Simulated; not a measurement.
# S4In2Zn, r2SCANh: a self-consistent calculation at fixed positions

Program: an electronic-structure code (development build), plane waves with its own PAW datasets. The cell is a known structure type with other elements put in, at an estimated volume. It was generated, and needn't be a real material.

## Input

Lengths are in Å, energies in eV and positions fractional. Keys for the starting density, mixing and convergence are left out.

```yaml
crystal:
  lattice:
    - [0.0, 5.500086, 0.0]
    - [5.500086, 0.0, 0.0]
    - [2.750043, 2.750043, -5.499123]
  atoms:
    - { symbol: S, position: [0.35, 0.39, 0.74] }
    - { symbol: S, position: [0.61, 0.09, 0.26] }
    - { symbol: S, position: [0.91, 0.87, 0.74] }
    - { symbol: S, position: [0.13, 0.65, 0.26] }
    - { symbol: In, position: [0.75, 0.25, 0.5] }
    - { symbol: Zn, position: [0.0, 0.0, 0.0] }
    - { symbol: In, position: [0.5, 0.5, 0.0] }
kpoints:
  mp_grid: { grid: [2, 2, 2], shift: [0, 0, 0] }
magnetization:
  spin_polarized: false
scf:
  occupations: { method: fermi_dirac }
hamiltonian:
  pseudopotentials: { kind: paw }
  xc: r2scanh
basis:
  ecutwfc: 500
```

## Result

The hybrid ran on the mesh above. Its free energy and density were then corrected to a 4×4×4 mesh, by adding the change that an r2SCAN run showed between the two meshes.

- Free energy: -18177.2288 eV per cell, -2596.7470 eV per atom (its zero depends on the PAW datasets)
- Valence electrons: 62
- k-points at the start of the run: 4
- Spin: not polarised

Electrons near each atom are the smooth valence density's integral over a sphere (radii in Å: S 1.32, In 1.40, Zn 1.40). The spheres may overlap, only waves up to 11 Å⁻¹ are summed, and the values aren't ionic charges.

| Atom | Electrons |
|---|---|
| S 1 | 5.37 |
| S 2 | 5.37 |
| S 3 | 5.37 |
| S 4 | 5.37 |
| In 5 | 11.50 |
| Zn 6 | 11.39 |
| In 7 | 11.50 |

Long-wave Fourier components of the smooth valence density, as the integral over the cell of the density times exp(-iG·r), in electrons:

| h k l | d, Å | Re | Im |
|---|---|---|---|
| 0 0 1 | 5.499 | 9.29 | 0.00 |
| 0 1 0 | 4.919 | 0.82 | -8.47 |
| 0 1 1 | 4.919 | 0.82 | 8.47 |
| 1 0 0 | 4.919 | 0.82 | 8.47 |
| 1 0 1 | 4.919 | 0.82 | -8.47 |
| 1 1 1 | 3.889 | 9.17 | 0.00 |
| 1 -1 0 | 3.889 | 9.17 | 0.00 |
| 1 1 0 | 3.175 | 24.5 | 11.5 |
| 1 1 2 | 3.175 | 24.5 | -11.5 |
| 1 -1 1 | 3.175 | 24.5 | 11.5 |
| 1 -1 -1 | 3.175 | 24.5 | -11.5 |
| 0 1 2 | 3.050 | 0.38 | -8.34 |
| 0 1 -1 | 3.050 | 0.38 | 8.34 |
| 1 0 2 | 3.050 | 0.38 | 8.34 |

This state isn't known to be the ground state.
